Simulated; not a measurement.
# SLu, PBE with spin-orbit coupling: a self-consistent calculation at fixed positions

Program: an electronic-structure code (development build), plane waves with its own PAW datasets. The cell is a known structure type with other elements put in, at an estimated volume. It was generated, and needn't be a real material.

## Input

Lengths are in Å, energies in eV and positions fractional. Keys for the starting density, mixing and convergence are left out.

```yaml
crystal:
  lattice:
    - [0.0, 2.695456, 2.695456]
    - [2.695456, 0.0, 2.695456]
    - [2.695456, 2.695456, 0.0]
  atoms:
    - { symbol: S, position: [0.5, 0.5, 0.5] }
    - { symbol: Lu, position: [0.0, 0.0, 0.0] }
kpoints:
  mp_grid: { grid: [6, 6, 6], shift: [0.0, 0.0, 0.0] }
magnetization:
  noncollinear: true
  spin_orbit: true
scf:
  occupations: { method: fermi_dirac }
hamiltonian:
  pseudopotentials: { kind: paw_fr }
  xc: pbe
basis:
  ecutwfc: 420
```

## Result

- Free energy: -15655.2898 eV per cell, -7827.6449 eV per atom (its zero depends on the PAW datasets)
- Energy extrapolated to zero smearing: -15655.2820 eV per cell
- Valence electrons: 31
- k-points at the start of the run: 16
- Spin: spinor wavefunctions, with every site's spin moment under 0.01 μB

Electrons near each atom are the smooth valence density's integral over a sphere (radii in Å: S 1.32, Lu 1.40). The spheres may overlap, only waves up to 11 Å⁻¹ are summed, and the values aren't ionic charges.

| Atom | Electrons |
|---|---|
| S 1 | 5.56 |
| Lu 2 | 23.01 |

Long-wave Fourier components of the smooth valence density, as its integral over the cell times exp(-iG·r), in electrons:

| h k l | d, Å | Re | Im |
|---|---|---|---|
| 0 0 1 | 3.112 | 14.7 | 0.00 |
| 0 1 0 | 3.112 | 14.7 | 0.00 |
| 1 0 0 | 3.112 | 14.7 | 0.00 |
| 1 1 1 | 3.112 | 14.7 | 0.00 |
| 0 1 1 | 2.696 | 18.2 | 0.00 |
| 1 0 1 | 2.696 | 18.2 | 0.00 |
| 1 1 0 | 2.696 | 18.2 | 0.00 |
| 0 1 -1 | 1.906 | 12.5 | 0.00 |
| 1 0 -1 | 1.906 | 12.5 | 0.00 |
| 1 1 2 | 1.906 | 12.5 | 0.00 |
| 1 2 1 | 1.906 | 12.5 | 0.00 |
| 1 -1 0 | 1.906 | 12.5 | 0.00 |
| 2 1 1 | 1.906 | 12.5 | 0.00 |
| 0 1 2 | 1.625 | 9.61 | 0.00 |

This state isn't known to be the ground state.
